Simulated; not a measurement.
# NaZn4P3, r2SCAN: a self-consistent calculation at fixed positions

Program: an electronic-structure code (development build), plane waves with its own PAW datasets. The cell is a known structure type with other elements put in, at an estimated volume. It was generated, and needn't be a real material.

## Input

Lengths are in Å, energies in eV and positions fractional. Keys for the starting density, mixing and convergence are left out.

```yaml
crystal:
  lattice:
    - [2.016064, 3.49192, 0.0]
    - [-2.016064, 3.49192, 0.0]
    - [0.0, -2.327947, 10.592709]
  atoms:
    - { symbol: Na, position: [0.5, 0.5, 0.5] }
    - { symbol: Zn, position: [0.09206, 0.09206, 0.27618] }
    - { symbol: Zn, position: [0.90794, 0.90794, 0.72382] }
    - { symbol: Zn, position: [0.3006, 0.3006, 0.9018] }
    - { symbol: Zn, position: [0.6994, 0.6994, 0.0982] }
    - { symbol: P, position: [0.22599, 0.22599, 0.67797] }
    - { symbol: P, position: [0.77401, 0.77401, 0.32203] }
    - { symbol: P, position: [0.0, 0.0, 0.0] }
kpoints:
  mp_grid: { grid: [5, 5, 2], shift: [0.5, 0.5, 0.0] }
magnetization:
  spin_polarized: false
scf:
  occupations: { method: methfessel_paxton, width: 0.0102 }
  lower_state_search: "off"
hamiltonian:
  pseudopotentials: { kind: paw }
  xc: r2scan
total_charge: 2
basis:
  ecutwfc: 500
```

## Result

- Free energy: -17084.5883 eV per cell, -2135.5735 eV per atom (its zero depends on the PAW datasets)
- Energy extrapolated to zero smearing: -17084.5882 eV per cell
- Valence electrons: 70
- k-points at the start of the run: 18
- Spin: not polarised

Electrons near each atom are the smooth valence density's integral over a sphere (radii in Å: Na 1.40, Zn 1.40, P 1.39). The spheres may overlap, only waves up to 11 Å⁻¹ are summed, and the values aren't ionic charges.

| Atom | Electrons |
|---|---|
| Na 1 | 8.20 |
| Zn 2 | 11.20 |
| Zn 3 | 11.20 |
| Zn 4 | 11.10 |
| Zn 5 | 11.10 |
| P 6 | 4.36 |
| P 7 | 4.36 |
| P 8 | 4.32 |

Long-wave Fourier components of the smooth valence density, as its integral over the cell times exp(-iG·r), in electrons:

| h k l | d, Å | Re | Im |
|---|---|---|---|
| 0 0 1 | 10.593 | 6.94 | 0.00 |
| 0 0 2 | 5.296 | -5.90 | 0.00 |
| 0 0 3 | 3.531 | 3.53 | 0.00 |
| 0 1 0 | 3.471 | 5.35 | 0.00 |
| 1 0 0 | 3.471 | 5.35 | 0.00 |
| 1 1 -1 | 3.471 | 5.36 | 0.00 |
| 0 1 -1 | 3.410 | -2.27 | 0.00 |
| 1 0 -1 | 3.410 | -2.27 | 0.00 |
| 1 1 0 | 3.410 | -2.29 | 0.00 |
| 0 1 1 | 3.197 | 5.46 | 0.00 |
| 1 0 1 | 3.197 | 5.46 | 0.00 |
| 1 1 -2 | 3.197 | 5.46 | 0.00 |
| 0 1 -2 | 3.060 | -35.8 | 0.00 |
| 1 0 -2 | 3.060 | -35.8 | 0.00 |

This state isn't known to be the ground state.
